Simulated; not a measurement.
# F6MnEu2Li, LDA +U: a self-consistent calculation at fixed positions

Program: an electronic-structure code (development build), plane waves with its own PAW datasets. The cell is a known structure type with other elements put in, at an estimated volume. It was generated, and needn't be a real material.

## Input

Lengths are in Å, energies in eV and positions fractional. Keys for the starting density, mixing and convergence are left out.

```yaml
crystal:
  lattice:
    - [0.0, 5.58658029, 0.0]
    - [5.58658029, 0.0, 0.0]
    - [2.79329065, 2.79329065, -4.08958501]
  symmetry: { detect: false, time_reversal: true }
  atoms:
    - { symbol: F, position: [0.231, 0.231, 0.538] }
    - { symbol: F, position: [0.769, 0.769, 0.462] }
    - { symbol: Mn, position: [0.0, 0.0, 0.0], spin: 4.5 }
    - { symbol: Eu, position: [0.75, 0.25, 0.5], spin: 7.0 }
    - { symbol: Eu, position: [0.25, 0.75, 0.5], spin: 7.0 }
    - { symbol: F, position: [0.221, 0.221, 0.0] }
    - { symbol: F, position: [0.221, 0.779, 0.0] }
    - { symbol: F, position: [0.779, 0.779, 0.0] }
    - { symbol: F, position: [0.779, 0.221, 0.0] }
    - { symbol: Li, position: [0.5, 0.5, 0.0] }
kpoints:
  mp_grid: { grid: [4, 4, 5], shift: [0.5, 0.5, 0.5] }
magnetization:
  spin_polarized: true
scf:
  occupations: { method: fermi_dirac }
  lower_state_search: standard
hamiltonian:
  pseudopotentials: { kind: paw }
  xc: lda
  hubbard:
    projectors: all-electron-ortho-atomic
    sites: [{ species: Eu, l: f, u_eff: 3.39 }]
basis:
  ecutwfc: 420
```

## Result

- Free energy: -25944.1359 eV per cell, -2594.4136 eV per atom (its zero depends on the PAW datasets)
- Energy extrapolated to zero smearing: -25944.0560 eV per cell
- Valence electrons: 94
- k-points at the start of the run: 40
- Spin: collinear
- Total spin moment of the cell: about 13.8 μB

Electrons near each atom are the smooth valence density's integral over a sphere (radii in Å: F 0.96, Mn 1.40, Eu 1.40, Li 1.40). The spheres may overlap, only waves up to 11 Å⁻¹ are summed, and the values aren't ionic charges. The spin moments are the program's own, from other spheres that don't overlap.

| Atom | Electrons | Spin moment, μB |
|---|---|---|
| F 1 | 6.71 | -0.01 |
| F 2 | 6.71 | -0.01 |
| Mn 3 | 17.59 | -0.68 |
| Eu 4 | 14.82 | 6.95 |
| Eu 5 | 14.82 | 6.95 |
| F 6 | 6.77 | -0.02 |
| F 7 | 6.77 | -0.02 |
| F 8 | 6.77 | -0.02 |
| F 9 | 6.77 | -0.02 |
| Li 10 | 2.79 | 0.01 |

Long-wave Fourier components of the smooth valence density, as its integral over the cell times exp(-iG·r), in electrons:

| h k l | d, Å | Re | Im |
|---|---|---|---|
| 0 1 1 | 4.613 | 16.5 | 0.00 |
| 1 0 1 | 4.613 | 16.5 | 0.00 |
| 0 1 0 | 4.613 | 16.5 | 0.00 |
| 1 0 0 | 4.613 | 16.5 | 0.00 |
| 0 0 1 | 4.090 | 2.52 | 0.00 |
| 1 -1 0 | 3.950 | 3.15 | 0.00 |
| 1 1 1 | 3.950 | 3.15 | 0.00 |
| 1 1 2 | 2.841 | 21.0 | 0.00 |
| 1 -1 1 | 2.841 | 21.0 | 0.00 |
| 1 -1 -1 | 2.841 | 21.0 | 0.00 |
| 1 1 0 | 2.841 | 21.0 | 0.00 |
| 0 2 1 | 2.793 | 21.0 | 0.00 |
| 2 0 1 | 2.793 | 21.0 | 0.00 |
| 0 1 2 | 2.450 | 7.60 | 0.00 |

This state isn't known to be the ground state.
